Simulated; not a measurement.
# Ru2Si2Y2, LDA: a self-consistent calculation at fixed positions

Program: an electronic-structure code (development build), plane waves with its own PAW datasets. The cell is a known structure type with other elements put in, then strained and with its atoms displaced. It was generated, and needn't be a real material.

## Input

Lengths are in Å, energies in eV and positions fractional. Keys for the starting density, mixing and convergence are left out.

```yaml
crystal:
  lattice:
    - [4.215184, 0.051501, 0.001785]
    - [0.051501, 4.374336, -0.010467]
    - [0.002817, -0.016519, 6.664992]
  atoms:
    - { symbol: Ru, position: [0.725652, 0.231013, 0.014682], spin: 2, spin_axis: [0.07168, -0.99733, -0.01389] }
    - { symbol: Ru, position: [0.287316, 0.770194, 0.997497], spin: 2, spin_axis: [-0.47121, -0.79699, 0.37784] }
    - { symbol: Si, position: [0.275247, 0.278293, 0.147071] }
    - { symbol: Si, position: [0.77151, 0.696614, 0.83658] }
    - { symbol: "Y", position: [0.233757, 0.240023, 0.664557] }
    - { symbol: "Y", position: [0.768017, 0.750516, 0.315126] }
kpoints:
  mp_grid: { grid: [4, 4, 3], shift: [0.0, 0.5, 0.0] }
magnetization:
  noncollinear: true
  spin_orbit: false
scf:
  occupations: { method: gaussian, width: 0.0266 }
hamiltonian:
  pseudopotentials: { kind: paw }
  xc: lda
basis:
  ecutwfc: 420
```

## Result

- Free energy: -20228.3876 eV per cell, -3371.3979 eV per atom (its zero depends on the PAW datasets)
- Energy extrapolated to zero smearing: -20228.3864 eV per cell
- Valence electrons: 62
- k-points at the start of the run: 24
- Spin: spinor wavefunctions, with every site's spin moment under 0.01 μB

Electrons near each atom are the smooth valence density's integral over a sphere (radii in Å: Ru 1.40, Si 1.40, Y 1.40). The spheres may overlap, only waves up to 11 Å⁻¹ are summed, and the values aren't ionic charges.

| Atom | Electrons |
|---|---|
| Ru 1 | 15.61 |
| Ru 2 | 15.52 |
| Si 3 | 4.14 |
| Si 4 | 3.72 |
| Y 5 | 8.81 |
| Y 6 | 8.88 |

Long-wave Fourier components of the smooth valence density, as its integral over the cell times exp(-iG·r), in electrons:

| h k l | d, Å | Re | Im |
|---|---|---|---|
| 0 0 1 | 6.665 | 23.9 | -1.45 |
| 0 1 0 | 4.373 | 2.38 | -0.08 |
| 1 0 0 | 4.214 | -3.27 | 0.22 |
| 0 1 -1 | 3.665 | -5.27 | 0.57 |
| 0 1 1 | 3.648 | 9.52 | 0.53 |
| 1 0 1 | 3.563 | 4.56 | 1.11 |
| 1 0 -1 | 3.561 | -14.6 | 0.25 |
| 0 0 2 | 3.333 | 12.8 | -2.63 |
| 1 1 0 | 3.072 | 6.02 | -0.91 |
| 1 -1 0 | 2.999 | -6.95 | -0.18 |
| 1 1 -1 | 2.793 | 18.6 | -0.06 |
| 1 1 1 | 2.787 | 22.3 | -0.94 |
| 1 -1 1 | 2.739 | -21.3 | 0.93 |
| 1 -1 -1 | 2.731 | -20.5 | 0.16 |

This state isn't known to be the ground state.
